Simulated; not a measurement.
# SmBr3Cs, r2SCAN: a self-consistent calculation at fixed positions

Program: an electronic-structure code (development build), plane waves with its own PAW datasets. The cell is a known structure type with other elements put in, at an estimated volume. It was generated, and needn't be a real material.

## Input

Lengths are in Å, energies in eV and positions fractional. Keys for the starting density, mixing and convergence are left out.

```yaml
crystal:
  lattice:
    - [6.11954839, 0.0, 0.0]
    - [0.0, 6.11954839, 0.0]
    - [0.0, 0.0, 6.11954839]
  atoms:
    - { symbol: Sm, position: [0.0, 0.0, 0.0], spin: 6.0 }
    - { symbol: Br, position: [0.5, 0.0, 0.0] }
    - { symbol: Br, position: [0.0, 0.5, 0.0] }
    - { symbol: Br, position: [0.0, 0.0, 0.5] }
    - { symbol: Cs, position: [0.5, 0.5, 0.5] }
kpoints:
  mp_grid: { grid: [3, 3, 3], shift: [0.0, 0.0, 0.0] }
magnetization:
  spin_polarized: true
scf:
  occupations: { method: fermi_dirac }
hamiltonian:
  pseudopotentials: { kind: paw }
  xc: r2scan
basis:
  ecutwfc: 500
```

## Result

- Free energy: -22333.5912 eV per cell, -4466.7182 eV per atom (its zero depends on the PAW datasets)
- Energy extrapolated to zero smearing: -22333.5785 eV per cell
- Valence electrons: 46
- k-points at the start of the run: 14 (the crystal's symmetry wasn't imposed)
- Spin: collinear
- Total spin moment of the cell: about 6.0 μB

Electrons near each atom are the smooth valence density's integral over a sphere (radii in Å: Sm 1.40, Br 1.40, Cs 1.40). The spheres may overlap, only waves up to 11 Å⁻¹ are summed, and the values aren't ionic charges. The spin moments are the program's own, from other spheres that don't overlap.

| Atom | Electrons | Spin moment, μB |
|---|---|---|
| Sm 1 | 13.73 | 5.88 |
| Br 2 | 6.11 | -0.02 |
| Br 3 | 6.11 | -0.02 |
| Br 4 | 6.11 | -0.02 |
| Cs 5 | 6.65 | 0.00 |

Long-wave Fourier components of the smooth valence density, as its integral over the cell times exp(-iG·r), in electrons:

| h k l | d, Å | Re | Im |
|---|---|---|---|
| 0 0 1 | 6.120 | 12.5 | 0.00 |
| 0 1 0 | 6.120 | 12.5 | 0.00 |
| 1 0 0 | 6.120 | 12.5 | 0.00 |
| 0 1 1 | 4.327 | 11.7 | 0.00 |
| 0 1 -1 | 4.327 | 11.7 | 0.00 |
| 1 0 1 | 4.327 | 11.7 | 0.00 |
| 1 0 -1 | 4.327 | 11.7 | 0.00 |
| 1 1 0 | 4.327 | 11.7 | 0.00 |
| 1 -1 0 | 4.327 | 11.7 | 0.00 |
| 1 1 1 | 3.533 | -5.14 | 0.00 |
| 1 1 -1 | 3.533 | -5.14 | 0.00 |
| 1 -1 1 | 3.533 | -5.14 | 0.00 |
| 1 -1 -1 | 3.533 | -5.14 | 0.00 |
| 0 0 2 | 3.060 | 21.2 | 0.00 |

This state isn't known to be the ground state. An open f shell has many self-consistent states, and a run often ends in a higher one.
